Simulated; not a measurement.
# O3TiCd, ωPBEh: a self-consistent calculation at fixed positions

Program: an electronic-structure code (development build), plane waves with its own PAW datasets. The cell is a crystal's, with a point defect. It was generated, and needn't be a real material.

## Input

Lengths are in Å, energies in eV and positions fractional. Keys for the starting density, mixing and convergence are left out.

```yaml
crystal:
  lattice:
    - [3.597462, 0.011801, -0.025031]
    - [0.011801, 3.564275, 0.000142]
    - [-0.025031, 0.000142, 3.660836]
  atoms:
    - { symbol: O, position: [0.0276, 0.98901, 0.048516] }
    - { symbol: Ti, position: [0.518124, 0.473781, 0.462185], spin: 1.0 }
    - { symbol: O, position: [0.066996, 0.014774, 0.541371] }
    - { symbol: Cd, position: [0.5565, 0.032018, 0.009829] }
    - { symbol: O, position: [0.040534, 0.512214, 0.993885] }
kpoints:
  mp_grid: { grid: [5, 5, 5], shift: [0, 0, 0] }
magnetization:
  spin_polarized: true
scf:
  occupations: { method: fermi_dirac }
hamiltonian:
  pseudopotentials: { kind: paw }
  xc: wpbeh
basis:
  ecutwfc: 420
```

## Result

- Free energy: -12442.5880 eV per cell, -2488.5176 eV per atom (its zero depends on the PAW datasets)
- Energy extrapolated to zero smearing: -12442.5795 eV per cell
- Valence electrons: 50
- k-points at the start of the run: 63
- Spin: collinear
- Total spin moment of the cell: about 1.7 μB

Electrons near each atom are the smooth valence density's integral over a sphere (radii in Å: O 0.95, Ti 1.40, Cd 1.40). The spheres may overlap, only waves up to 11 Å⁻¹ are summed, and the values aren't ionic charges. The spin moments are the program's own, from other spheres that don't overlap.

| Atom | Electrons | Spin moment, μB |
|---|---|---|
| O 1 | 5.97 | 0.06 |
| Ti 2 | 10.96 | 1.21 |
| O 3 | 5.60 | -0.01 |
| Cd 4 | 20.22 | 0.05 |
| O 5 | 5.63 | 0.01 |

Long-wave Fourier components of the smooth valence density, as its integral over the cell times exp(-iG·r), in electrons:

| h k l | d, Å | Re | Im |
|---|---|---|---|
| 0 0 1 | 3.661 | 11.7 | -2.91 |
| 1 0 0 | 3.597 | -8.28 | 2.02 |
| 0 1 0 | 3.564 | 11.2 | -4.12 |
| 1 0 -1 | 2.584 | -1.74 | 1.26 |
| 0 1 1 | 2.554 | 13.5 | -0.01 |
| 0 1 -1 | 2.554 | 14.0 | -0.91 |
| 1 0 1 | 2.548 | -0.39 | 5.52 |
| 1 1 0 | 2.540 | -0.22 | 5.58 |
| 1 -1 0 | 2.523 | -2.04 | -1.41 |
| 1 1 -1 | 2.096 | -16.6 | 8.16 |
| 1 -1 -1 | 2.087 | -17.3 | 4.54 |
| 1 1 1 | 2.078 | -15.2 | 5.99 |
| 1 -1 1 | 2.068 | -17.5 | 2.83 |
| 0 0 2 | 1.830 | 19.1 | -1.82 |

This state isn't known to be the ground state. A hybrid can settle in a wrong state on a partly filled d or f shell, so these values are doubtful.
